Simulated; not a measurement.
# Rh2Cu2As2Se4, PBE: a self-consistent calculation at fixed positions

Program: an electronic-structure code (development build), plane waves with its own PAW datasets. The cell is a known structure type with other elements put in, then strained and with its atoms displaced. It was generated, and needn't be a real material.

## Input

Lengths are in Å, energies in eV and positions fractional. Keys for the starting density, mixing and convergence are left out.

```yaml
crystal:
  lattice:
    - [-5.878454, -0.000721, 0.020175]
    - [-0.012949, -0.005022, 3.824069]
    - [-0.005496, 8.006959, 1.90142]
  atoms:
    - { symbol: Rh, position: [0.745415, 0.87142, 0.331619] }
    - { symbol: Rh, position: [0.228913, 0.217439, 0.652025] }
    - { symbol: Cu, position: [0.799566, 0.609469, 0.90618] }
    - { symbol: Cu, position: [0.274349, 0.541897, 0.105585] }
    - { symbol: As, position: [0.14587, 0.832165, 0.441994] }
    - { symbol: As, position: [0.609069, 0.217217, 0.549789] }
    - { symbol: Se, position: [0.35673, 0.657975, 0.843437] }
    - { symbol: Se, position: [0.857737, 0.43621, 0.171554] }
    - { symbol: Se, position: [0.4226, 0.94878, 0.238406] }
    - { symbol: Se, position: [0.838376, 0.111505, 0.777699] }
kpoints:
  mp_grid: { grid: [3, 5, 3], shift: [0.5, 0.5, 0.5] }
magnetization:
  spin_polarized: false
scf:
  occupations: { method: fermi_dirac }
  lower_state_search: "off"
hamiltonian:
  pseudopotentials: { kind: paw }
  xc: pbe
basis:
  ecutwfc: 420
```

## Result

- Free energy: -57644.1493 eV per cell, -5764.4149 eV per atom (its zero depends on the PAW datasets)
- Energy extrapolated to zero smearing: -57644.0606 eV per cell
- Valence electrons: 166
- k-points at the start of the run: 23
- Spin: not polarised

Electrons near each atom are the smooth valence density's integral over a sphere (radii in Å: Rh 1.40, Cu 1.40, As 1.40, Se 1.40). The spheres may overlap, only waves up to 11 Å⁻¹ are summed, and the values aren't ionic charges.

| Atom | Electrons |
|---|---|
| Rh 1 | 16.89 |
| Rh 2 | 16.41 |
| Cu 3 | 19.35 |
| Cu 4 | 18.93 |
| As 5 | 14.15 |
| As 6 | 14.19 |
| Se 7 | 15.21 |
| Se 8 | 15.42 |
| Se 9 | 15.86 |
| Se 10 | 15.69 |

Long-wave Fourier components of the smooth valence density, as its integral over the cell times exp(-iG·r), in electrons:

| h k l | d, Å | Re | Im |
|---|---|---|---|
| 0 0 1 | 8.009 | 5.24 | -3.51 |
| 1 0 0 | 5.878 | -2.94 | 2.70 |
| 1 0 -1 | 4.739 | 4.38 | -1.30 |
| 1 0 1 | 4.739 | 1.99 | 8.80 |
| 0 0 2 | 4.005 | -18.9 | 2.65 |
| 0 1 0 | 3.722 | -5.55 | 11.2 |
| 0 1 1 | 3.717 | -21.3 | 15.8 |
| 1 0 -2 | 3.310 | 29.5 | -11.4 |
| 1 0 2 | 3.309 | -25.1 | -1.63 |
| 1 1 0 | 3.154 | 0.69 | 3.48 |
| 1 1 1 | 3.151 | -3.70 | 2.78 |
| 1 -1 0 | 3.135 | -15.2 | 6.63 |
| 1 -1 -1 | 3.132 | -0.10 | -3.51 |
| 0 1 -1 | 3.113 | -56.6 | 18.2 |

This state isn't known to be the ground state.
